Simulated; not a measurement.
# Sr16O16, PBE +U: a self-consistent calculation at fixed positions

Program: an electronic-structure code (development build), plane waves with its own PAW datasets. The cell is a crystal's, with a point defect. It was generated, and needn't be a real material.

## Input

Lengths are in Å, energies in eV and positions fractional. Keys for the starting density, mixing and convergence are left out.

```yaml
crystal:
  lattice:
    - [-5.19321381, 5.19321381, 5.19321381]
    - [5.19321381, -5.19321381, 5.19321381]
    - [5.19321381, 5.19321381, -5.19321381]
  atoms:
    - { symbol: Sr, position: [0.987437439, 0.987437439, 0.0] }
    - { symbol: Sr, position: [0.987437439, 0.25, 0.737437439] }
    - { symbol: Sr, position: [0.0, 0.5, 0.5] }
    - { symbol: Sr, position: [0.0, 0.75, 0.25] }
    - { symbol: Sr, position: [0.25, 0.987437439, 0.737437439] }
    - { symbol: Sr, position: [0.25, 0.25, 0.5] }
    - { symbol: Sr, position: [0.25, 0.512562561, 0.262562561] }
    - { symbol: Sr, position: [0.25, 0.75, 0.0] }
    - { symbol: Sr, position: [0.5, 0.0, 0.5] }
    - { symbol: Sr, position: [0.512562561, 0.25, 0.262562561] }
    - { symbol: Sr, position: [0.512562561, 0.512562561, 0.0] }
    - { symbol: Sr, position: [0.5, 0.75, 0.75] }
    - { symbol: Sr, position: [0.75, 0.0, 0.25] }
    - { symbol: Sr, position: [0.75, 0.25, 0.0] }
    - { symbol: Sr, position: [0.75, 0.5, 0.75] }
    - { symbol: Sr, position: [0.75, 0.75, 0.5] }
    - { symbol: O, position: [0.5, 0.5, 0.5] }
    - { symbol: O, position: [0.5, 0.75, 0.25] }
    - { symbol: O, position: [0.5, 0.0, 0.0] }
    - { symbol: O, position: [0.5, 0.25, 0.75] }
    - { symbol: O, position: [0.75, 0.5, 0.25] }
    - { symbol: O, position: [0.75, 0.75, 0.0] }
    - { symbol: O, position: [0.75, 0.0, 0.75] }
    - { symbol: O, position: [0.75, 0.25, 0.5] }
    - { symbol: O, position: [0.0, 0.5, 0.0] }
    - { symbol: O, position: [0.0, 0.75, 0.75] }
    - { symbol: O, position: [0.0, 0.0, 0.5] }
    - { symbol: O, position: [0.0, 0.25, 0.25] }
    - { symbol: O, position: [0.25, 0.5, 0.75] }
    - { symbol: O, position: [0.25, 0.75, 0.5] }
    - { symbol: O, position: [0.25, 0.0, 0.25] }
    - { symbol: O, position: [0.25, 0.25, 0.0] }
kpoints:
  mp_grid: { grid: [3, 3, 3], shift: [0.5, 0.5, 0.5] }
magnetization:
  spin_polarized: true
  initial_magnetization: 1.0
scf:
  occupations: { method: fermi_dirac, width: 0.0205 }
hamiltonian:
  pseudopotentials: { kind: paw }
  xc: pbe
  hubbard:
    projectors: all-electron-ortho-atomic
    sites: [{ species: O, l: p, u_eff: 7.9 }]
basis:
  ecutwfc: 420
total_charge: 1
```

## Result

- Free energy: -65813.5087 eV per cell, -2056.6721 eV per atom (its zero depends on the PAW datasets)
- Energy extrapolated to zero smearing: -65813.5087 eV per cell
- Valence electrons: 255
- k-points at the start of the run: 14 (the crystal's symmetry wasn't imposed)
- Spin: collinear

Electrons near each atom are the smooth valence density's integral over a sphere (radii in Å: Sr 1.40, O 0.95). The spheres may overlap, only waves up to 11 Å⁻¹ are summed, and the values aren't ionic charges. The spin moments are the program's own, from other spheres that don't overlap.

| Atom | Electrons | Spin moment, μB |
|---|---|---|
| Sr 1 | 8.08 | 0.00 |
| Sr 2 | 8.08 | 0.00 |
| Sr 3 | 8.08 | 0.00 |
| Sr 4 | 8.08 | 0.00 |
| Sr 5 | 8.08 | 0.00 |
| Sr 6 | 8.07 | 0.00 |
| Sr 7 | 8.08 | 0.00 |
| Sr 8 | 8.08 | 0.00 |
| Sr 9 | 8.08 | 0.00 |
| Sr 10 | 8.08 | 0.00 |
| Sr 11 | 8.08 | 0.00 |
| Sr 12 | 8.08 | 0.00 |
| Sr 13 | 8.08 | 0.00 |
| Sr 14 | 8.08 | 0.00 |
| Sr 15 | 8.08 | 0.00 |
| Sr 16 | 8.07 | 0.00 |
| O 17 | 5.72 | 0.00 |
| O 18 | 5.72 | 0.00 |
| O 19 | 5.72 | 0.00 |
| O 20 | 5.72 | 0.00 |
| O 21 | 5.72 | 0.00 |
| O 22 | 5.75 | 0.00 |
| O 23 | 5.72 | 0.00 |
| O 24 | 5.75 | 0.00 |
| O 25 | 5.72 | 0.00 |
| O 26 | 5.72 | 0.00 |
| O 27 | 5.72 | 0.00 |
| O 28 | 5.72 | 0.00 |
| O 29 | 5.72 | 0.00 |
| O 30 | 5.75 | 0.00 |
| O 31 | 5.72 | 0.00 |
| O 32 | 5.45 | 0.91 |

Long-wave Fourier components of the smooth valence density, as its integral over the cell times exp(-iG·r), in electrons:

| h k l | d, Å | Re | Im |
|---|---|---|---|
| 1 0 -1 | 7.344 | 0.00 | 2.93 |
| 1 -1 0 | 7.344 | -2.88 | 0.00 |
| 0 0 1 | 7.344 | -2.93 | 0.00 |
| 0 1 0 | 7.344 | 0.00 | 2.93 |
| 0 1 -1 | 7.344 | 0.00 | 2.93 |
| 1 0 0 | 7.344 | 0.00 | 2.93 |
| 1 -1 -1 | 5.193 | -0.29 | 0.00 |
| 1 1 -1 | 5.193 | 0.36 | 0.00 |
| 1 -1 1 | 5.193 | -0.29 | 0.00 |
| 0 1 1 | 4.240 | 0.00 | 2.24 |
| 0 1 -2 | 4.240 | 0.00 | 2.24 |
| 0 2 -1 | 4.240 | 2.19 | 0.00 |
| 1 0 -2 | 4.240 | 0.00 | 2.24 |
| 1 1 -2 | 4.240 | 2.25 | 0.00 |

This state isn't known to be the ground state.
